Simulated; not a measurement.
# F12Sb2Mn, r2SCAN: a self-consistent calculation at fixed positions

Program: an electronic-structure code (development build), plane waves with its own PAW datasets. The cell is a slab in vacuum. It was generated, and needn't be a real material.

## Input

Lengths are in Å, energies in eV and positions fractional. Keys for the starting density, mixing and convergence are left out.

```yaml
crystal:
  lattice:
    - [5.434295, 0.0, 0.0]
    - [2.13457, 8.645387, 0.0]
    - [0.0, 0.0, 21.41455726]
  atoms:
    - { symbol: F, position: [0.316207, 0.547126, 0.57567558] }
    - { symbol: F, position: [0.139611, 0.603624, 0.43894282] }
    - { symbol: F, position: [0.034774, 0.154943, 0.42292237] }
    - { symbol: F, position: [0.415164, 0.996222, 0.59546035] }
    - { symbol: Sb, position: [0.566468, 0.347077, 0.56327241] }
    - { symbol: Sb, position: [0.900674, 0.805025, 0.45076162] }
    - { symbol: F, position: [0.837545, 0.174128, 0.55363508] }
    - { symbol: F, position: [0.621431, 0.978154, 0.46401999] }
    - { symbol: Mn, position: [0.522514, 0.506119, 0.39692626] }
    - { symbol: F, position: [0.653954, 0.43021, 0.49023664] }
    - { symbol: F, position: [0.789359, 0.723678, 0.52750094] }
    - { symbol: F, position: [0.294364, 0.299888, 0.5203924] }
    - { symbol: F, position: [0.151317, 0.86609, 0.49633921] }
    - { symbol: F, position: [0.816965, 0.450526, 0.60307375] }
    - { symbol: F, position: [0.642163, 0.705645, 0.4147606] }
kpoints:
  mp_grid: { grid: [4, 2, 1], shift: [0.5, 0.5, 0.0] }
magnetization:
  spin_polarized: false
scf:
  occupations: { method: gaussian, width: 0.0574 }
  lower_state_search: "off"
hamiltonian:
  pseudopotentials: { kind: paw }
  xc: r2scan
efield:
  axis: 3
  dipole_correction: true
  amplitude: -0.045
basis:
  ecutwfc: 500
```

## Result

- Free energy: -26603.7683 eV per cell, -1773.5846 eV per atom (its zero depends on the PAW datasets)
- Energy extrapolated to zero smearing: -26603.7355 eV per cell
- Valence electrons: 129
- k-points at the start of the run: 4
- Spin: not polarised

Electrons near each atom are the smooth valence density's integral over a sphere (radii in Å: F 0.96, Sb 1.40, Mn 1.40). The spheres may overlap, only waves up to 11 Å⁻¹ are summed, and the values aren't ionic charges.

| Atom | Electrons |
|---|---|
| F 1 | 6.66 |
| F 2 | 6.72 |
| F 3 | 6.50 |
| F 4 | 6.41 |
| Sb 5 | 13.84 |
| Sb 6 | 13.74 |
| F 7 | 6.69 |
| F 8 | 6.68 |
| Mn 9 | 13.74 |
| F 10 | 6.81 |
| F 11 | 6.71 |
| F 12 | 6.71 |
| F 13 | 6.71 |
| F 14 | 6.64 |
| F 15 | 6.74 |

Long-wave Fourier components of the smooth valence density, as the integral over the cell of the density times exp(-iG·r), in electrons:

| h k l | d, Å | Re | Im |
|---|---|---|---|
| 0 0 1 | 21.415 | -117 | -3.31 |
| 0 0 2 | 10.707 | 84.4 | 5.37 |
| 0 1 0 | 8.645 | -21.3 | 4.71 |
| 0 1 1 | 8.017 | 29.7 | -3.33 |
| 0 1 -1 | 8.017 | 4.97 | -6.00 |
| 0 0 3 | 7.138 | -42.5 | -5.54 |
| 0 1 2 | 6.726 | -29.1 | 3.74 |
| 0 1 -2 | 6.726 | 14.9 | 5.29 |
| 0 1 3 | 5.504 | 22.1 | -6.67 |
| 0 1 -3 | 5.504 | -32.1 | -1.72 |
| 0 0 4 | 5.354 | 3.68 | 4.01 |
| 1 0 0 | 5.276 | -14.0 | 18.9 |
| 1 0 1 | 5.123 | 12.4 | -19.3 |
| 1 0 -1 | 5.123 | 9.46 | -14.8 |

This state isn't known to be the ground state. Spin polarisation was switched off, and a magnetic state may lie much lower.
